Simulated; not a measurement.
# O6Sr2CuTe, PBE: a self-consistent calculation at fixed positions

Program: an electronic-structure code (development build), plane waves with its own PAW datasets. The cell is a slab in vacuum. It was generated, and needn't be a real material.

## Input

Lengths are in Å, energies in eV and positions fractional. Keys for the starting density, mixing and convergence are left out.

```yaml
crystal:
  lattice:
    - [5.347217, 0.0, 0.0]
    - [-0.008684, -5.330155, 0.0]
    - [0.0, 0.0, 19.38099978]
  atoms:
    - { symbol: O, position: [0.888114, 0.589408, 0.55914638] }
    - { symbol: O, position: [0.397961, 0.669017, 0.55569322] }
    - { symbol: O, position: [0.282921, 0.187969, 0.56028958] }
    - { symbol: O, position: [0.791459, 0.094561, 0.55588707] }
    - { symbol: O, position: [0.606969, 0.385529, 0.43857387] }
    - { symbol: O, position: [0.07864, 0.89451, 0.46043899] }
    - { symbol: Sr, position: [0.599303, 0.89984, 0.4507576] }
    - { symbol: Sr, position: [0.091938, 0.388467, 0.4506463] }
    - { symbol: Cu, position: [0.610098, 0.380687, 0.56142613] }
    - { symbol: Te, position: [0.122058, 0.888615, 0.5559851] }
kpoints:
  mp_grid: { grid: [4, 4, 1], shift: [0.5, 0.5, 0.0] }
magnetization:
  spin_polarized: false
scf:
  occupations: { method: gaussian, width: 0.1241 }
  lower_state_search: "off"
hamiltonian:
  pseudopotentials: { kind: paw }
  xc: pbe
efield:
  axis: 3
  dipole_correction: true
basis:
  ecutwfc: 420
```

## Result

- Free energy: -24096.4755 eV per cell, -2409.6476 eV per atom (its zero depends on the PAW datasets)
- Energy extrapolated to zero smearing: -24096.4562 eV per cell
- Valence electrons: 91
- k-points at the start of the run: 8
- Spin: not polarised

Electrons near each atom are the smooth valence density's integral over a sphere (radii in Å: O 0.95, Sr 1.40, Cu 1.40, Te 1.40). The spheres may overlap, only waves up to 11 Å⁻¹ are summed, and the values aren't ionic charges.

| Atom | Electrons |
|---|---|
| O 1 | 5.64 |
| O 2 | 5.73 |
| O 3 | 5.76 |
| O 4 | 5.66 |
| O 5 | 5.51 |
| O 6 | 5.77 |
| Sr 7 | 8.06 |
| Sr 8 | 8.04 |
| Cu 9 | 19.25 |
| Te 10 | 15.18 |

Long-wave Fourier components of the smooth valence density, as its integral over the cell times exp(-iG·r), in electrons:

| h k l | d, Å | Re | Im |
|---|---|---|---|
| 0 0 1 | 19.381 | -84.5 | 11.4 |
| 0 0 2 | 9.691 | 66.4 | -20.7 |
| 0 0 3 | 6.460 | -40.8 | 26.1 |
| 1 0 0 | 5.347 | -3.28 | 3.55 |
| 0 1 0 | 5.330 | -3.08 | -4.64 |
| 1 0 1 | 5.155 | 2.46 | -4.32 |
| 1 0 -1 | 5.155 | 3.02 | -1.88 |
| 0 1 1 | 5.139 | 3.58 | 2.89 |
| 0 1 -1 | 5.139 | 1.49 | 5.17 |
| 0 0 4 | 4.845 | 12.8 | -27.0 |
| 1 0 2 | 4.682 | -0.62 | 4.27 |
| 1 0 -2 | 4.682 | -1.89 | -0.56 |
| 0 1 2 | 4.670 | -3.07 | -0.10 |
| 0 1 -2 | 4.670 | 0.95 | -4.56 |

This state isn't known to be the ground state.
